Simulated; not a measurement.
# Ba2Sc2I3, r2SCAN: a self-consistent calculation at fixed positions

Program: an electronic-structure code (development build), plane waves with its own PAW datasets. The cell is a crystal's, with a point defect. It was generated, and needn't be a real material.

## Input

Lengths are in Å, energies in eV and positions fractional. Keys for the starting density, mixing and convergence are left out.

```yaml
crystal:
  lattice:
    - [5.127874, -0.043111, 0.007846]
    - [-0.048512, 5.537606, 0.043199]
    - [0.017388, 0.085084, 11.015642]
  atoms:
    - { symbol: Ba, position: [0.198781, 0.768029, 0.342455] }
    - { symbol: Ba, position: [0.727296, 0.252487, 0.630456] }
    - { symbol: Sc, position: [0.740787, 0.257123, 0.114227] }
    - { symbol: Sc, position: [0.258902, 0.761013, 0.879364] }
    - { symbol: I, position: [0.769646, 0.761364, 0.049311] }
    - { symbol: I, position: [0.216183, 0.248778, 0.92734] }
    - { symbol: I, position: [0.753707, 0.24909, 0.352874] }
kpoints:
  mp_grid: { grid: [4, 3, 2], shift: [0.5, 0.5, 0.5] }
magnetization:
  spin_polarized: false
scf:
  occupations: { method: fermi_dirac }
  lower_state_search: "off"
hamiltonian:
  pseudopotentials: { kind: paw }
  xc: r2scan
basis:
  ecutwfc: 500
```

## Result

- Free energy: -38797.1283 eV per cell, -5542.4469 eV per atom (its zero depends on the PAW datasets)
- Energy extrapolated to zero smearing: -38796.9364 eV per cell
- Valence electrons: 93
- k-points at the start of the run: 12
- Spin: not polarised

Electrons near each atom are the smooth valence density's integral over a sphere (radii in Å: Ba 1.40, Sc 1.40, I 1.40). The spheres may overlap, only waves up to 11 Å⁻¹ are summed, and the values aren't ionic charges.

| Atom | Electrons |
|---|---|
| Ba 1 | 7.32 |
| Ba 2 | 7.33 |
| Sc 3 | 9.56 |
| Sc 4 | 9.40 |
| I 5 | 15.18 |
| I 6 | 15.18 |
| I 7 | 15.22 |

Long-wave Fourier components of the smooth valence density, as its integral over the cell times exp(-iG·r), in electrons:

| h k l | d, Å | Re | Im |
|---|---|---|---|
| 0 0 1 | 11.015 | 24.5 | -11.3 |
| 0 1 0 | 5.537 | 2.13 | -14.3 |
| 0 0 2 | 5.507 | 14.8 | 15.9 |
| 1 0 0 | 5.127 | 5.17 | 14.3 |
| 0 1 1 | 4.978 | -1.94 | 9.24 |
| 0 1 -1 | 4.916 | 3.58 | 9.79 |
| 1 0 1 | 4.654 | 25.4 | -9.57 |
| 1 0 -1 | 4.643 | -19.9 | -6.07 |
| 0 1 2 | 3.935 | 4.51 | 4.68 |
| 0 1 -2 | 3.874 | -3.59 | 2.47 |
| 1 -1 0 | 3.795 | -12.2 | -1.48 |
| 1 0 2 | 3.759 | 30.1 | 4.79 |
| 1 0 -2 | 3.747 | -26.0 | -2.17 |
| 1 1 0 | 3.730 | 12.5 | 0.22 |

This state isn't known to be the ground state.
